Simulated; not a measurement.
# WAu3, r2SCAN with spin-orbit coupling: a self-consistent calculation at fixed positions

Program: an electronic-structure code (development build), plane waves with its own PAW datasets. The cell is a known structure type with other elements put in, at an estimated volume. It was generated, and needn't be a real material.

## Input

Lengths are in Å, energies in eV and positions fractional. Keys for the starting density, mixing and convergence are left out.

```yaml
crystal:
  lattice:
    - [4.514153, 0.0, 0.0]
    - [0.0, 2.794029, 0.0]
    - [0.0, 0.0, 4.891193]
  atoms:
    - { symbol: W, position: [0.0, 0.0, 0.0], spin: 1, spin_axis: [1.0, 0.0, 0.0] }
    - { symbol: Au, position: [0.5, 0.5, 0.17] }
    - { symbol: Au, position: [0.0, 0.5, 0.5] }
    - { symbol: Au, position: [0.5, 0.0, 0.65] }
kpoints:
  mp_grid: { grid: [4, 6, 4], shift: [0.0, 0.5, 0.0] }
magnetization:
  noncollinear: true
  spin_orbit: true
scf:
  occupations: { method: gaussian, width: 0.0321 }
hamiltonian:
  pseudopotentials: { kind: paw_fr }
  xc: r2scan
basis:
  ecutwfc: 500
```

## Result

- Free energy: -49786.5892 eV per cell, -12446.6473 eV per atom (its zero depends on the PAW datasets)
- Energy extrapolated to zero smearing: -49786.5889 eV per cell
- Valence electrons: 71
- k-points at the start of the run: 54
- Spin: spinor wavefunctions, with every site's spin moment under 0.01 μB

Electrons near each atom are the smooth valence density's integral over a sphere (radii in Å: W 1.40, Au 1.40). The spheres may overlap, only waves up to 11 Å⁻¹ are summed, and the values aren't ionic charges.

| Atom | Electrons |
|---|---|
| W 1 | 12.45 |
| Au 2 | 18.21 |
| Au 3 | 18.21 |
| Au 4 | 18.14 |

Long-wave Fourier components of the smooth valence density, as its integral over the cell times exp(-iG·r), in electrons:

| h k l | d, Å | Re | Im |
|---|---|---|---|
| 0 0 1 | 4.891 | -6.52 | -1.04 |
| 1 0 0 | 4.514 | -4.80 | 0.00 |
| 1 0 1 | 3.317 | -3.18 | 0.83 |
| 1 0 -1 | 3.317 | -3.18 | -0.83 |
| 0 1 0 | 2.794 | -4.33 | 0.00 |
| 0 0 2 | 2.446 | 7.01 | -17.0 |
| 0 1 1 | 2.426 | 4.72 | 15.7 |
| 0 1 -1 | 2.426 | 4.72 | -15.7 |
| 1 1 0 | 2.376 | -3.90 | 0.00 |
| 1 -1 0 | 2.376 | -3.90 | 0.00 |
| 2 0 0 | 2.257 | 30.5 | 0.00 |
| 1 0 2 | 2.150 | 19.1 | 14.2 |
| 1 0 -2 | 2.150 | 19.1 | -14.2 |
| 1 1 1 | 2.137 | 20.5 | -13.2 |

This state isn't known to be the ground state.
